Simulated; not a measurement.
# Li4As4Se8Bi2Na2F12, PBE: a self-consistent calculation at fixed positions

Program: an electronic-structure code (development build), plane waves with its own PAW datasets. The cell is a stack of two films. It was generated, and needn't be a real material.

## Input

Lengths are in Å, energies in eV and positions fractional. Keys for the starting density, mixing and convergence are left out.

```yaml
crystal:
  lattice:
    - [5.82565, 0.097635, 0.009575]
    - [0.018982, 5.558194, 0.087199]
    - [0.033363, 0.316994, 20.376209]
  atoms:
    - { symbol: Li, position: [0.970481, 0.15517, 0.074834] }
    - { symbol: Li, position: [0.001743, 0.091873, 0.358935] }
    - { symbol: Li, position: [0.446011, 0.74956, 0.046028] }
    - { symbol: Li, position: [0.447616, 0.717623, 0.319832] }
    - { symbol: As, position: [0.855338, 0.664473, 0.196328] }
    - { symbol: As, position: [0.876759, 0.566982, 0.465147] }
    - { symbol: As, position: [0.502557, 0.117642, 0.212352] }
    - { symbol: As, position: [0.527321, 0.091613, 0.481498] }
    - { symbol: Se, position: [0.973344, 0.134393, 0.202838] }
    - { symbol: Se, position: [0.923351, 0.078751, 0.479797] }
    - { symbol: Se, position: [0.42095, 0.673832, 0.191687] }
    - { symbol: Se, position: [0.451108, 0.625113, 0.477554] }
    - { symbol: Se, position: [0.008495, 0.696591, 0.081716] }
    - { symbol: Se, position: [0.990879, 0.652615, 0.343738] }
    - { symbol: Se, position: [0.455688, 0.158534, 0.056316] }
    - { symbol: Se, position: [0.43687, 0.138391, 0.340871] }
    - { symbol: Bi, position: [0.456348, 0.867473, 0.581817] }
    - { symbol: Bi, position: [0.042973, 0.340969, 0.783893] }
    - { symbol: Na, position: [0.963083, 0.403828, 0.573059] }
    - { symbol: Na, position: [0.555219, 0.856729, 0.786118] }
    - { symbol: F, position: [0.588956, 0.14162, 0.61194] }
    - { symbol: F, position: [0.182096, 0.664277, 0.808652] }
    - { symbol: F, position: [0.498211, 0.724709, 0.670798] }
    - { symbol: F, position: [0.103712, 0.184281, 0.869509] }
    - { symbol: F, position: [0.340887, 0.216413, 0.745814] }
    - { symbol: F, position: [0.944319, 0.773848, 0.963554] }
    - { symbol: F, position: [0.90572, 0.053205, 0.745778] }
    - { symbol: F, position: [0.457526, 0.568242, 0.945557] }
    - { symbol: F, position: [0.992264, 0.566614, 0.687031] }
    - { symbol: F, position: [0.557341, 0.016168, 0.901327] }
    - { symbol: F, position: [0.148352, 0.988128, 0.60864] }
    - { symbol: F, position: [0.710645, 0.489024, 0.817827] }
kpoints:
  mp_grid: { grid: [3, 3, 1], shift: [0.5, 0.0, 0.0] }
magnetization:
  spin_polarized: false
scf:
  occupations: { method: fermi_dirac, width: 0.0325 }
  lower_state_search: "off"
hamiltonian:
  pseudopotentials: { kind: paw }
  xc: pbe
basis:
  ecutwfc: 420
```

## Result

- Free energy: -101455.7225 eV per cell, -3170.4913 eV per atom (its zero depends on the PAW datasets)
- Energy extrapolated to zero smearing: -101455.6730 eV per cell
- Valence electrons: 332
- k-points at the start of the run: 5
- Spin: not polarised

Electrons near each atom are the smooth valence density's integral over a sphere (radii in Å: Li 1.40, As 1.40, Se 1.40, Bi 1.40, Na 1.40, F 0.96). The spheres may overlap, only waves up to 11 Å⁻¹ are summed, and the values aren't ionic charges.

| Atom | Electrons |
|---|---|
| Li 1 | 2.52 |
| Li 2 | 2.74 |
| Li 3 | 2.66 |
| Li 4 | 2.68 |
| As 5 | 13.79 |
| As 6 | 13.90 |
| As 7 | 13.68 |
| As 8 | 14.17 |
| Se 9 | 14.84 |
| Se 10 | 15.08 |
| Se 11 | 14.90 |
| Se 12 | 15.07 |
| Se 13 | 14.77 |
| Se 14 | 14.90 |
| Se 15 | 14.69 |
| Se 16 | 14.94 |
| Bi 17 | 13.61 |
| Bi 18 | 13.01 |
| Na 19 | 8.38 |
| Na 20 | 8.21 |
| F 21 | 6.81 |
| F 22 | 6.64 |
| F 23 | 6.69 |
| F 24 | 6.66 |
| F 25 | 6.68 |
| F 26 | 6.44 |
| F 27 | 6.68 |
| F 28 | 6.42 |
| F 29 | 6.60 |
| F 30 | 6.41 |
| F 31 | 6.71 |
| F 32 | 6.60 |

Long-wave Fourier components of the smooth valence density, as its integral over the cell times exp(-iG·r), in electrons:

| h k l | d, Å | Re | Im |
|---|---|---|---|
| 0 0 1 | 20.369 | -31.7 | -18.7 |
| 0 0 2 | 10.184 | -6.76 | -13.8 |
| 0 0 3 | 6.790 | -56.6 | -13.0 |
| 1 0 0 | 5.825 | -5.82 | 3.29 |
| 1 0 1 | 5.605 | 13.5 | -7.52 |
| 1 0 -1 | 5.596 | -0.97 | -13.9 |
| 0 1 0 | 5.555 | 19.8 | 13.9 |
| 0 1 1 | 5.402 | 3.54 | -2.15 |
| 0 1 -1 | 5.317 | -17.0 | 8.92 |
| 0 0 4 | 5.092 | 30.6 | 4.00 |
| 1 0 2 | 5.063 | -16.0 | 14.4 |
| 1 0 -2 | 5.050 | -12.8 | 3.57 |
| 0 1 2 | 4.942 | 16.0 | -3.65 |
| 0 1 -2 | 4.814 | -6.21 | 20.3 |

This state isn't known to be the ground state.
